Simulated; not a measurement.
# RbZn4As3, PBE: a self-consistent calculation at fixed positions

Program: an electronic-structure code (development build), plane waves with its own PAW datasets. The cell matches entry 4326074 of the Crystallography Open Database, at 1.042 times its volume per atom.

## Input

Lengths are in Å, energies in eV and positions fractional. Keys for the starting density, mixing and convergence are left out.

```yaml
crystal:
  lattice:
    - [4.229215, 0.0, 0.0]
    - [0.0, 4.229215, 0.0]
    - [0.0, 0.0, 10.498519]
  atoms:
    - { symbol: Rb, position: [0.0, 0.0, 0.5] }
    - { symbol: Zn, position: [0.0, 0.5, 0.15912] }
    - { symbol: Zn, position: [0.5, 0.0, 0.15912] }
    - { symbol: Zn, position: [0.0, 0.5, 0.84088] }
    - { symbol: Zn, position: [0.5, 0.0, 0.84088] }
    - { symbol: As, position: [0.5, 0.5, 0.29233] }
    - { symbol: As, position: [0.5, 0.5, 0.70767] }
    - { symbol: As, position: [0.0, 0.0, 0.0] }
kpoints:
  mp_grid: { grid: [4, 4, 2], shift: [0.0, 0.0, 0.0] }
magnetization:
  spin_polarized: false
scf:
  occupations: { method: fermi_dirac }
  lower_state_search: "off"
hamiltonian:
  pseudopotentials: { kind: paw }
  xc: pbe
basis:
  ecutwfc: 420
```

## Result

- Free energy: -31114.0210 eV per cell, -3889.2526 eV per atom (its zero depends on the PAW datasets)
- Energy extrapolated to zero smearing: -31114.0034 eV per cell
- Valence electrons: 102
- k-points at the start of the run: 12
- Spin: not polarised

Electrons near each atom are the smooth valence density's integral over a sphere (radii in Å: Rb 1.40, Zn 1.40, As 1.40). The spheres may overlap, only waves up to 11 Å⁻¹ are summed, and the values aren't ionic charges.

| Atom | Electrons |
|---|---|
| Rb 1 | 7.48 |
| Zn 2 | 11.21 |
| Zn 3 | 11.21 |
| Zn 4 | 11.21 |
| Zn 5 | 11.21 |
| As 6 | 14.15 |
| As 7 | 14.15 |
| As 8 | 14.17 |

Long-wave Fourier components of the smooth valence density, as its integral over the cell times exp(-iG·r), in electrons:

| h k l | d, Å | Re | Im |
|---|---|---|---|
| 0 0 1 | 10.498 | 23.6 | 0.00 |
| 0 0 2 | 5.249 | -20.2 | 0.00 |
| 0 1 0 | 4.229 | -6.44 | 0.00 |
| 1 0 0 | 4.229 | -6.44 | 0.00 |
| 0 1 1 | 3.923 | 12.4 | 0.00 |
| 0 1 -1 | 3.923 | 12.4 | 0.00 |
| 1 0 1 | 3.923 | 12.4 | 0.00 |
| 1 0 -1 | 3.923 | 12.4 | 0.00 |
| 0 0 3 | 3.499 | -14.0 | 0.00 |
| 0 1 2 | 3.293 | 33.8 | 0.00 |
| 0 1 -2 | 3.293 | 33.8 | 0.00 |
| 1 0 2 | 3.293 | 33.8 | 0.00 |
| 1 0 -2 | 3.293 | 33.8 | 0.00 |
| 1 1 0 | 2.990 | 0.80 | 0.00 |

This state isn't known to be the ground state.
